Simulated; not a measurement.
# NaPtZr2F11, PBE: a self-consistent calculation at fixed positions

Program: an electronic-structure code (development build), plane waves with its own PAW datasets. The cell is a known structure type with other elements put in, then strained and with its atoms displaced. It was generated, and needn't be a real material.

## Input

Lengths are in Å, energies in eV and positions fractional. Keys for the starting density, mixing and convergence are left out.

```yaml
crystal:
  lattice:
    - [4.552443, 3.378445, -0.001946]
    - [4.555826, -3.383007, -0.001319]
    - [3.451144, -0.001079, -6.970105]
  atoms:
    - { symbol: Na, position: [0.978782, 0.014953, 0.999473] }
    - { symbol: Pt, position: [0.973479, 0.014735, 0.492704] }
    - { symbol: Zr, position: [0.506031, 0.476959, 0.76709] }
    - { symbol: Zr, position: [0.506873, 0.498505, 0.263684] }
    - { symbol: F, position: [0.502548, 0.497788, 0.498766] }
    - { symbol: F, position: [0.317769, 0.683543, 0.001707] }
    - { symbol: F, position: [0.674341, 0.35028, 0.979432] }
    - { symbol: F, position: [0.23659, 0.235244, 0.351627] }
    - { symbol: F, position: [0.75687, 0.753751, 0.665474] }
    - { symbol: F, position: [0.276603, 0.247126, 0.907756] }
    - { symbol: F, position: [0.7277, 0.737405, 0.105899] }
    - { symbol: F, position: [0.235822, 0.830607, 0.671004] }
    - { symbol: F, position: [0.191187, 0.769705, 0.320601] }
    - { symbol: F, position: [0.761259, 0.179408, 0.323012] }
    - { symbol: F, position: [0.822951, 0.223522, 0.683081] }
kpoints:
  mp_grid: { grid: [4, 4, 3], shift: [0.5, 0.5, 0.0] }
magnetization:
  spin_polarized: false
scf:
  occupations: { method: fermi_dirac }
  lower_state_search: "off"
hamiltonian:
  pseudopotentials: { kind: paw }
  xc: pbe
basis:
  ecutwfc: 420
```

## Result

- Free energy: -31279.6905 eV per cell, -2085.3127 eV per atom (its zero depends on the PAW datasets)
- Energy extrapolated to zero smearing: -31279.5768 eV per cell
- Valence electrons: 128
- k-points at the start of the run: 24
- Spin: not polarised

Electrons near each atom are the smooth valence density's integral over a sphere (radii in Å: Na 1.40, Pt 1.40, Zr 1.40, F 0.96). The spheres may overlap, only waves up to 11 Å⁻¹ are summed, and the values aren't ionic charges.

| Atom | Electrons |
|---|---|
| Na 1 | 8.43 |
| Pt 2 | 17.35 |
| Zr 3 | 10.47 |
| Zr 4 | 10.76 |
| F 5 | 6.89 |
| F 6 | 6.71 |
| F 7 | 6.77 |
| F 8 | 6.74 |
| F 9 | 6.75 |
| F 10 | 6.76 |
| F 11 | 6.76 |
| F 12 | 6.70 |
| F 13 | 6.76 |
| F 14 | 6.84 |
| F 15 | 6.79 |

Long-wave Fourier components of the smooth valence density, as its integral over the cell times exp(-iG·r), in electrons:

| h k l | d, Å | Re | Im |
|---|---|---|---|
| 0 0 1 | 6.969 | -9.07 | -0.05 |
| 0 1 0 | 5.209 | 0.29 | -2.82 |
| 1 0 0 | 5.204 | -2.27 | 3.85 |
| 0 1 1 | 4.889 | -11.2 | 0.96 |
| 1 0 1 | 4.886 | -14.0 | -1.50 |
| 1 1 1 | 4.498 | -9.73 | -1.40 |
| 1 1 0 | 4.080 | 53.2 | -0.86 |
| 0 1 -1 | 3.700 | -9.38 | 1.43 |
| 1 0 -1 | 3.698 | -6.04 | -0.31 |
| 1 1 2 | 3.536 | 3.78 | 5.31 |
| 0 0 2 | 3.484 | 8.17 | 5.31 |
| 1 -1 0 | 3.381 | 33.7 | 1.38 |
| 0 1 2 | 3.371 | 38.4 | -3.50 |
| 1 0 2 | 3.370 | 34.5 | -2.68 |

This state isn't known to be the ground state.
